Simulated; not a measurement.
# NiAs2S6K2, a composed functional: a self-consistent calculation at fixed positions

Program: an electronic-structure code (development build), plane waves with its own PAW datasets. The cell is a known structure type with other elements put in, at an estimated volume. It was generated, and needn't be a real material.

## Input

Lengths are in Å, energies in eV and positions fractional. Keys for the starting density, mixing and convergence are left out.

```yaml
crystal:
  lattice:
    - [3.29312053, 5.70385019, 0.0]
    - [-3.29312053, 5.70385019, 0.0]
    - [0.0, 0.0, 7.06376151]
  atoms:
    - { symbol: Ni, position: [0.0, 0.0, 0.0] }
    - { symbol: As, position: [0.3333, 0.3334, 0.0665] }
    - { symbol: As, position: [0.6667, 0.6666, 0.9335] }
    - { symbol: S, position: [0.1163, 0.2205, 0.2262] }
    - { symbol: S, position: [0.6632, 0.1163, 0.2262] }
    - { symbol: S, position: [0.2205, 0.6632, 0.2262] }
    - { symbol: S, position: [0.8837, 0.7795, 0.7738] }
    - { symbol: S, position: [0.3368, 0.8837, 0.7738] }
    - { symbol: S, position: [0.7795, 0.3368, 0.7738] }
    - { symbol: K, position: [0.3333, 0.3334, 0.6033] }
    - { symbol: K, position: [0.6667, 0.6666, 0.3967] }
kpoints:
  mp_grid: { grid: [3, 3, 3], shift: [0.0, 0.0, 0.0] }
magnetization:
  spin_polarized: false
scf:
  occupations: { method: fermi_dirac, width: 0.0429 }
  lower_state_search: "off"
hamiltonian:
  pseudopotentials: { kind: paw }
  xc: { exchange: rpbe, correlation: none }
basis:
  ecutwfc: 420
```

## Result

- Free energy: -23822.5982 eV per cell, -2165.6907 eV per atom (its zero depends on the PAW datasets)
- Energy extrapolated to zero smearing: -23822.5883 eV per cell
- Valence electrons: 102
- k-points at the start of the run: 14
- Spin: not polarised

Electrons near each atom are the smooth valence density's integral over a sphere (radii in Å: Ni 1.38, As 1.40, S 1.32, K 1.40). The spheres may overlap, only waves up to 11 Å⁻¹ are summed, and the values aren't ionic charges.

| Atom | Electrons |
|---|---|
| Ni 1 | 17.23 |
| As 2 | 14.31 |
| As 3 | 14.31 |
| S 4 | 5.32 |
| S 5 | 5.32 |
| S 6 | 5.32 |
| S 7 | 5.32 |
| S 8 | 5.32 |
| S 9 | 5.32 |
| K 10 | 7.85 |
| K 11 | 7.85 |

Long-wave Fourier components of the smooth valence density, as its integral over the cell times exp(-iG·r), in electrons:

| h k l | d, Å | Re | Im |
|---|---|---|---|
| 0 0 1 | 7.064 | 34.1 | 0.00 |
| 0 1 0 | 5.704 | -0.10 | 0.00 |
| 1 0 0 | 5.704 | -0.07 | 0.00 |
| 1 1 0 | 5.704 | -0.07 | 0.00 |
| 0 1 1 | 4.438 | 2.13 | 0.00 |
| 0 1 -1 | 4.438 | 18.2 | 0.00 |
| 1 0 1 | 4.438 | 2.14 | 0.00 |
| 1 0 -1 | 4.438 | 18.2 | 0.00 |
| 1 1 1 | 4.438 | 18.2 | 0.00 |
| 1 1 -1 | 4.438 | 2.14 | 0.00 |
| 0 0 2 | 3.532 | 13.1 | 0.00 |
| 1 -1 0 | 3.293 | 39.2 | 0.00 |
| 1 2 0 | 3.293 | 39.2 | 0.00 |
| 2 1 0 | 3.293 | 39.2 | 0.00 |

This state isn't known to be the ground state.
